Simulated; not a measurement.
# Ba2Zn2O2S2, PBE: a self-consistent calculation at fixed positions

Program: an electronic-structure code (development build), plane waves with its own PAW datasets. The cell is a crystal's, with a point defect. It was generated, and needn't be a real material.

## Input

Lengths are in Å, energies in eV and positions fractional. Keys for the starting density, mixing and convergence are left out.

```yaml
crystal:
  lattice:
    - [3.897541, -0.067301, 0.021686]
    - [2.057946, -6.415159, -0.070157]
    - [-0.033485, -0.077099, -6.183275]
  atoms:
    - { symbol: Ba, position: [0.424153, 0.186787, 0.723148] }
    - { symbol: Ba, position: [0.569338, 0.786476, 0.227569] }
    - { symbol: Zn, position: [0.12228, 0.793002, 0.786515] }
    - { symbol: Zn, position: [0.91803, 0.231903, 0.262062] }
    - { symbol: O, position: [0.660709, 0.63979, 0.746563] }
    - { symbol: S, position: [0.301849, 0.431649, 0.209157] }
    - { symbol: O, position: [0.028619, 0.010749, 0.007507] }
    - { symbol: S, position: [0.04357, 0.008049, 0.496975] }
kpoints:
  mp_grid: { grid: [5, 3, 3], shift: [0.0, 0.0, 0.0] }
magnetization:
  spin_polarized: false
scf:
  occupations: { method: fermi_dirac }
  lower_state_search: "off"
hamiltonian:
  pseudopotentials: { kind: paw }
  xc: pbe
basis:
  ecutwfc: 420
```

## Result

- Free energy: -21481.4326 eV per cell, -2685.1791 eV per atom (its zero depends on the PAW datasets)
- Energy extrapolated to zero smearing: -21481.4326 eV per cell
- Valence electrons: 68
- k-points at the start of the run: 23
- Spin: not polarised

Electrons near each atom are the smooth valence density's integral over a sphere (radii in Å: Ba 1.40, Zn 1.40, O 0.95, S 1.32). The spheres may overlap, only waves up to 11 Å⁻¹ are summed, and the values aren't ionic charges.

| Atom | Electrons |
|---|---|
| Ba 1 | 7.51 |
| Ba 2 | 7.49 |
| Zn 3 | 11.54 |
| Zn 4 | 11.81 |
| O 5 | 5.47 |
| S 6 | 5.41 |
| O 7 | 5.64 |
| S 8 | 5.95 |

Long-wave Fourier components of the smooth valence density, as the integral over the cell of the density times exp(-iG·r), in electrons:

| h k l | d, Å | Re | Im |
|---|---|---|---|
| 0 1 0 | 6.377 | 11.3 | 1.77 |
| 0 0 1 | 6.181 | 3.26 | 0.23 |
| 0 1 1 | 4.496 | -13.5 | 6.30 |
| 0 1 -1 | 4.383 | 14.6 | 1.64 |
| 1 1 0 | 3.762 | 13.2 | -7.23 |
| 1 0 0 | 3.690 | 10.7 | -2.97 |
| 1 1 -1 | 3.219 | 12.6 | 1.18 |
| 1 1 1 | 3.208 | -6.26 | 1.56 |
| 1 0 -1 | 3.195 | -4.16 | 1.24 |
| 0 2 0 | 3.189 | -13.2 | -1.90 |
| 1 0 1 | 3.143 | 9.07 | -5.20 |
| 0 0 2 | 3.091 | -22.5 | 1.02 |
| 1 2 0 | 2.923 | 7.01 | -0.01 |
| 0 2 1 | 2.864 | 5.03 | 1.11 |

This state isn't known to be the ground state.
